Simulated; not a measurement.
# In6Ho2, r2SCAN: a self-consistent calculation at fixed positions

Program: an electronic-structure code (development build), plane waves with its own PAW datasets. The cell matches entry 2310947 of the Crystallography Open Database, at 1.044 times its volume per atom.

## Input

Lengths are in Å, energies in eV and positions fractional. Keys for the starting density, mixing and convergence are left out.

```yaml
crystal:
  lattice:
    - [4.63528926, 4.63528926, 0.0]
    - [0.0, 4.63528926, 4.63528926]
    - [4.63528926, 0.0, 4.63528926]
  atoms:
    - { symbol: In, position: [0.0, 0.5, 0.0], spin: 0.0 }
    - { symbol: In, position: [0.5, 0.0, 0.5], spin: 0.0 }
    - { symbol: In, position: [0.0, 0.0, 0.5], spin: 0.0 }
    - { symbol: In, position: [0.5, 0.5, 0.0], spin: 0.0 }
    - { symbol: In, position: [0.0, 0.5, 0.5], spin: 0.0 }
    - { symbol: In, position: [0.5, 0.0, 0.0], spin: 0.0 }
    - { symbol: Ho, position: [0.0, 0.0, 0.0], spin: 4.0 }
    - { symbol: Ho, position: [0.5, 0.5, 0.5], spin: -4.0 }
kpoints:
  mp_grid: { grid: [4, 4, 4], shift: [0.0, 0.0, 0.0] }
magnetization:
  spin_polarized: true
scf:
  occupations: { method: fermi_dirac }
hamiltonian:
  pseudopotentials: { kind: paw }
  xc: r2scan
basis:
  ecutwfc: 500
```

## Result

- Free energy: -56339.1636 eV per cell, -7042.3955 eV per atom (its zero depends on the PAW datasets)
- Energy extrapolated to zero smearing: -56339.0594 eV per cell
- Valence electrons: 120
- k-points at the start of the run: 36 (the crystal's symmetry wasn't imposed)
- Spin: collinear
- Total spin moment of the cell: about 0.0 μB

Electrons near each atom are the smooth valence density's integral over a sphere (radii in Å: In 1.40, Ho 1.40). The spheres may overlap, only waves up to 11 Å⁻¹ are summed, and the values aren't ionic charges. The spin moments are the program's own, from other spheres that don't overlap.

| Atom | Electrons | Spin moment, μB |
|---|---|---|
| In 1 | 11.47 | 0.00 |
| In 2 | 11.47 | 0.00 |
| In 3 | 11.47 | 0.00 |
| In 4 | 11.47 | 0.00 |
| In 5 | 11.47 | 0.00 |
| In 6 | 11.47 | 0.00 |
| Ho 7 | 18.83 | 3.71 |
| Ho 8 | 18.83 | -3.71 |

Long-wave Fourier components of the smooth valence density, as its integral over the cell times exp(-iG·r), in electrons:

| h k l | d, Å | Re | Im |
|---|---|---|---|
| 0 1 1 | 4.635 | 13.7 | 0.00 |
| 1 0 1 | 4.635 | 13.7 | 0.00 |
| 1 1 0 | 4.635 | 13.7 | 0.00 |
| 1 2 1 | 3.278 | 12.1 | 0.00 |
| 2 1 1 | 3.278 | 12.1 | 0.00 |
| 0 1 -1 | 3.278 | 12.1 | 0.00 |
| 1 0 -1 | 3.278 | 12.1 | 0.00 |
| 1 1 2 | 3.278 | 12.1 | 0.00 |
| 1 -1 0 | 3.278 | 12.1 | 0.00 |
| 0 0 2 | 2.676 | 65.2 | 0.00 |
| 0 2 0 | 2.676 | 65.2 | 0.00 |
| 2 0 0 | 2.676 | 65.3 | 0.00 |
| 2 2 2 | 2.676 | 65.2 | 0.00 |
| 0 2 2 | 2.318 | 56.4 | 0.00 |

This state isn't known to be the ground state. An open f shell has many self-consistent states, and a run often ends in a higher one.
